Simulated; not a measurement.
# Ca2O4H4, r2SCAN: a self-consistent calculation at fixed positions

Program: an electronic-structure code (development build), plane waves with its own PAW datasets. The cell is strained, with displaced atoms. It was generated, and needn't be a real material.

## Input

Lengths are in Å, energies in eV and positions fractional. Keys for the starting density, mixing and convergence are left out.

```yaml
crystal:
  lattice:
    - [0.044745, 6.40579, -0.046595]
    - [-3.657217, -0.025839, 0.004253]
    - [-0.005811, -0.036754, 4.974614]
  atoms:
    - { symbol: Ca, position: [0.99695, 0.998679, 0.004482] }
    - { symbol: Ca, position: [0.500164, 0.502589, 0.998093] }
    - { symbol: O, position: [0.332239, 0.005103, 0.747067] }
    - { symbol: O, position: [0.836386, 0.499844, 0.748658] }
    - { symbol: O, position: [0.167342, 0.497565, 0.257382] }
    - { symbol: O, position: [0.668706, 0.00427, 0.255236] }
    - { symbol: H, position: [0.335738, 0.998162, 0.55146] }
    - { symbol: H, position: [0.829779, 0.497402, 0.549863] }
    - { symbol: H, position: [0.167015, 0.499617, 0.449163] }
    - { symbol: H, position: [0.66569, 0.994749, 0.446866] }
kpoints:
  mp_grid: { grid: [3, 5, 4], shift: [0.0, 0.0, 0.0] }
magnetization:
  spin_polarized: false
scf:
  occupations: { method: fermi_dirac }
  lower_state_search: "off"
hamiltonian:
  pseudopotentials: { kind: paw }
  xc: r2scan
basis:
  ecutwfc: 500
```

## Result

- Free energy: -5990.8039 eV per cell, -599.0804 eV per atom (its zero depends on the PAW datasets)
- Energy extrapolated to zero smearing: -5990.8039 eV per cell
- Valence electrons: 48
- k-points at the start of the run: 31
- Spin: not polarised

Electrons near each atom are the smooth valence density's integral over a sphere (radii in Å: Ca 1.40, O 0.95, H 0.66). The spheres may overlap, only waves up to 11 Å⁻¹ are summed, and the values aren't ionic charges.

| Atom | Electrons |
|---|---|
| Ca 1 | 8.41 |
| Ca 2 | 8.40 |
| O 3 | 5.84 |
| O 4 | 5.83 |
| O 5 | 5.86 |
| O 6 | 5.86 |
| H 7 | 1.03 |
| H 8 | 1.00 |
| H 9 | 1.09 |
| H 10 | 1.09 |

Long-wave Fourier components of the smooth valence density, as the integral over the cell of the density times exp(-iG·r), in electrons:

| h k l | d, Å | Re | Im |
|---|---|---|---|
| 1 0 0 | 6.405 | 0.15 | 0.12 |
| 0 0 1 | 4.974 | 11.9 | -0.13 |
| 1 0 -1 | 3.957 | -0.10 | 0.44 |
| 1 0 1 | 3.901 | 0.10 | 0.05 |
| 0 1 0 | 3.657 | 0.00 | -0.21 |
| 2 0 0 | 3.202 | 1.18 | 0.34 |
| 1 -1 0 | 3.195 | 1.32 | 0.15 |
| 1 1 0 | 3.157 | 1.13 | 0.22 |
| 0 1 1 | 2.949 | -0.02 | -0.08 |
| 0 1 -1 | 2.943 | 0.05 | 0.37 |
| 2 0 -1 | 2.711 | 26.7 | 0.24 |
| 1 -1 -1 | 2.700 | -3.95 | -0.03 |
| 1 -1 1 | 2.677 | 26.5 | -0.10 |
| 2 0 1 | 2.675 | -3.84 | 0.52 |

This state isn't known to be the ground state.
